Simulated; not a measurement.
# K4Ge2, r2SCAN: a self-consistent calculation at fixed positions

Program: an electronic-structure code (development build), plane waves with its own PAW datasets. The cell is a known structure type with other elements put in, at an estimated volume. It was generated, and needn't be a real material.

## Input

Lengths are in Å, energies in eV and positions fractional. Keys for the starting density, mixing and convergence are left out.

```yaml
crystal:
  lattice:
    - [0.0, 5.084684, 0.0]
    - [5.084684, 0.0, 0.0]
    - [2.542342, 2.542342, -8.603325]
  atoms:
    - { symbol: K, position: [0.5, 0.0, 0.0] }
    - { symbol: K, position: [0.0, 0.5, 0.0] }
    - { symbol: K, position: [0.325, 0.325, 0.35] }
    - { symbol: K, position: [0.675, 0.675, 0.65] }
    - { symbol: Ge, position: [0.136, 0.136, 0.728] }
    - { symbol: Ge, position: [0.864, 0.864, 0.272] }
kpoints:
  mp_grid: { grid: [4, 4, 2], shift: [0.5, 0.5, 0.0] }
magnetization:
  spin_polarized: false
scf:
  occupations: { method: fermi_dirac }
  lower_state_search: "off"
hamiltonian:
  pseudopotentials: { kind: paw }
  xc: r2scan
basis:
  ecutwfc: 500
```

## Result

- Free energy: -14773.7691 eV per cell, -2462.2948 eV per atom (its zero depends on the PAW datasets)
- Energy extrapolated to zero smearing: -14773.6190 eV per cell
- Valence electrons: 64
- k-points at the start of the run: 12
- Spin: not polarised

Electrons near each atom are the smooth valence density's integral over a sphere (radii in Å: K 1.40, Ge 1.40). The spheres may overlap, only waves up to 11 Å⁻¹ are summed, and the values aren't ionic charges.

| Atom | Electrons |
|---|---|
| K 1 | 7.86 |
| K 2 | 7.86 |
| K 3 | 7.86 |
| K 4 | 7.86 |
| Ge 5 | 12.60 |
| Ge 6 | 12.60 |

Long-wave Fourier components of the smooth valence density, as its integral over the cell times exp(-iG·r), in electrons:

| h k l | d, Å | Re | Im |
|---|---|---|---|
| 0 0 1 | 8.603 | 2.93 | 0.00 |
| 0 1 0 | 4.876 | 9.72 | 0.00 |
| 0 1 1 | 4.876 | 9.72 | 0.00 |
| 1 0 0 | 4.876 | 9.72 | 0.00 |
| 1 0 1 | 4.876 | 9.72 | 0.00 |
| 0 0 2 | 4.302 | -13.4 | 0.00 |
| 0 1 2 | 3.805 | -6.24 | 0.00 |
| 0 1 -1 | 3.805 | -6.23 | 0.00 |
| 1 0 2 | 3.805 | -6.24 | 0.00 |
| 1 0 -1 | 3.805 | -6.23 | 0.00 |
| 1 1 1 | 3.595 | 21.1 | 0.00 |
| 1 -1 0 | 3.595 | 21.1 | 0.00 |
| 1 1 0 | 3.317 | -20.1 | 0.00 |
| 1 1 2 | 3.317 | -20.1 | 0.00 |

This state isn't known to be the ground state.
